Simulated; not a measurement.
# CoScO3, r2SCAN: a self-consistent calculation at fixed positions

Program: an electronic-structure code (development build), plane waves with its own PAW datasets. The cell is a known structure type with other elements put in, then strained and with its atoms displaced. It was generated, and needn't be a real material.

## Input

Lengths are in Å, energies in eV and positions fractional. Keys for the starting density, mixing and convergence are left out.

```yaml
crystal:
  lattice:
    - [3.511645, -0.00822, 0.023536]
    - [-0.00822, 3.568408, 0.053819]
    - [0.023536, 0.053819, 3.643188]
  atoms:
    - { symbol: Co, position: [0.492075, 0.508042, 0.475487] }
    - { symbol: Sc, position: [0.998686, 0.939127, 0.933768] }
    - { symbol: O, position: [0.529522, 0.483927, 0.023516] }
    - { symbol: O, position: [0.02794, 0.479067, 0.486447] }
    - { symbol: O, position: [0.522371, 0.974575, 0.519821] }
kpoints:
  mp_grid: { grid: [5, 5, 5], shift: [0.0, 0.5, 0.0] }
magnetization:
  spin_polarized: false
scf:
  occupations: { method: fermi_dirac, width: 0.0125 }
  lower_state_search: "off"
hamiltonian:
  pseudopotentials: { kind: paw }
  xc: r2scan
basis:
  ecutwfc: 500
```

## Result

- Free energy: -8979.4563 eV per cell, -1795.8913 eV per atom (its zero depends on the PAW datasets)
- Energy extrapolated to zero smearing: -8979.4563 eV per cell
- Valence electrons: 46
- k-points at the start of the run: 63
- Spin: not polarised

Electrons near each atom are the smooth valence density's integral over a sphere (radii in Å: Co 1.39, Sc 1.40, O 0.95). The spheres may overlap, only waves up to 11 Å⁻¹ are summed, and the values aren't ionic charges.

| Atom | Electrons |
|---|---|
| Co 1 | 19.89 |
| Sc 2 | 9.36 |
| O 3 | 5.87 |
| O 4 | 5.93 |
| O 5 | 5.89 |

Long-wave Fourier components of the smooth valence density, as its integral over the cell times exp(-iG·r), in electrons:

| h k l | d, Å | Re | Im |
|---|---|---|---|
| 0 0 1 | 3.642 | -11.8 | 0.35 |
| 0 1 0 | 3.567 | -11.8 | 2.99 |
| 1 0 0 | 3.511 | -11.2 | 0.16 |
| 0 1 1 | 2.587 | 11.1 | 6.08 |
| 1 0 1 | 2.545 | 12.1 | 5.21 |
| 1 0 -1 | 2.511 | 12.2 | -2.17 |
| 0 1 -1 | 2.511 | 12.6 | -4.42 |
| 1 -1 0 | 2.509 | 12.4 | 0.48 |
| 1 1 0 | 2.496 | 12.1 | 1.78 |
| 1 1 1 | 2.089 | 2.75 | 0.59 |
| 1 -1 -1 | 2.077 | 2.43 | -4.77 |
| 1 -1 1 | 2.055 | 3.57 | -5.69 |
| 1 1 -1 | 2.030 | 3.82 | 1.67 |
| 0 0 2 | 1.821 | 18.5 | 4.28 |

This state isn't known to be the ground state.
